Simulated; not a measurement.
# F3CsSr, r2SCAN: a self-consistent calculation at fixed positions

Program: an electronic-structure code (development build), plane waves with its own PAW datasets. The cell is a known structure type with other elements put in, then strained and with its atoms displaced. It was generated, and needn't be a real material.

## Input

Lengths are in Å, energies in eV and positions fractional. Keys for the starting density, mixing and convergence are left out.

```yaml
crystal:
  lattice:
    - [4.485412, -0.039615, 0.004844]
    - [-0.039615, 4.589044, 0.022429]
    - [0.004844, 0.022429, 4.587627]
  atoms:
    - { symbol: F, position: [0.015878, 0.475241, 0.483407] }
    - { symbol: F, position: [0.515942, 0.018461, 0.518356] }
    - { symbol: F, position: [0.481199, 0.510423, 0.974952] }
    - { symbol: Cs, position: [0.991959, 0.969107, 0.022064] }
    - { symbol: Sr, position: [0.523586, 0.4674, 0.511466] }
kpoints:
  mp_grid: { grid: [4, 4, 4], shift: [0.0, 0.5, 0.0] }
magnetization:
  spin_polarized: false
scf:
  occupations: { method: fermi_dirac }
  lower_state_search: "off"
hamiltonian:
  pseudopotentials: { kind: paw }
  xc: r2scan
basis:
  ecutwfc: 500
```

## Result

- Free energy: -11679.1039 eV per cell, -2335.8208 eV per atom (its zero depends on the PAW datasets)
- Energy extrapolated to zero smearing: -11679.1039 eV per cell
- Valence electrons: 40
- k-points at the start of the run: 32
- Spin: not polarised

Electrons near each atom are the smooth valence density's integral over a sphere (radii in Å: F 0.96, Cs 1.40, Sr 1.40). The spheres may overlap, only waves up to 11 Å⁻¹ are summed, and the values aren't ionic charges.

| Atom | Electrons |
|---|---|
| F 1 | 6.78 |
| F 2 | 6.78 |
| F 3 | 6.77 |
| Cs 4 | 6.70 |
| Sr 5 | 8.45 |

Long-wave Fourier components of the smooth valence density, as its integral over the cell times exp(-iG·r), in electrons:

| h k l | d, Å | Re | Im |
|---|---|---|---|
| 0 1 0 | 4.588 | -7.86 | -1.67 |
| 0 0 1 | 4.588 | -7.97 | 0.83 |
| 1 0 0 | 4.485 | -7.80 | 0.49 |
| 0 1 1 | 3.260 | 2.79 | 3.18 |
| 1 -1 0 | 3.236 | 2.54 | 0.19 |
| 0 1 -1 | 3.228 | 2.54 | 4.08 |
| 1 0 1 | 3.211 | 2.68 | -4.25 |
| 1 0 -1 | 3.203 | 2.75 | 1.73 |
| 1 1 0 | 3.180 | 2.68 | 2.30 |
| 1 -1 -1 | 2.651 | 13.5 | 0.10 |
| 1 -1 1 | 2.638 | 13.6 | 1.46 |
| 1 1 1 | 2.624 | 13.1 | 0.52 |
| 1 1 -1 | 2.603 | 13.3 | -0.99 |
| 0 2 0 | 2.294 | 17.7 | 1.49 |

This state isn't known to be the ground state.
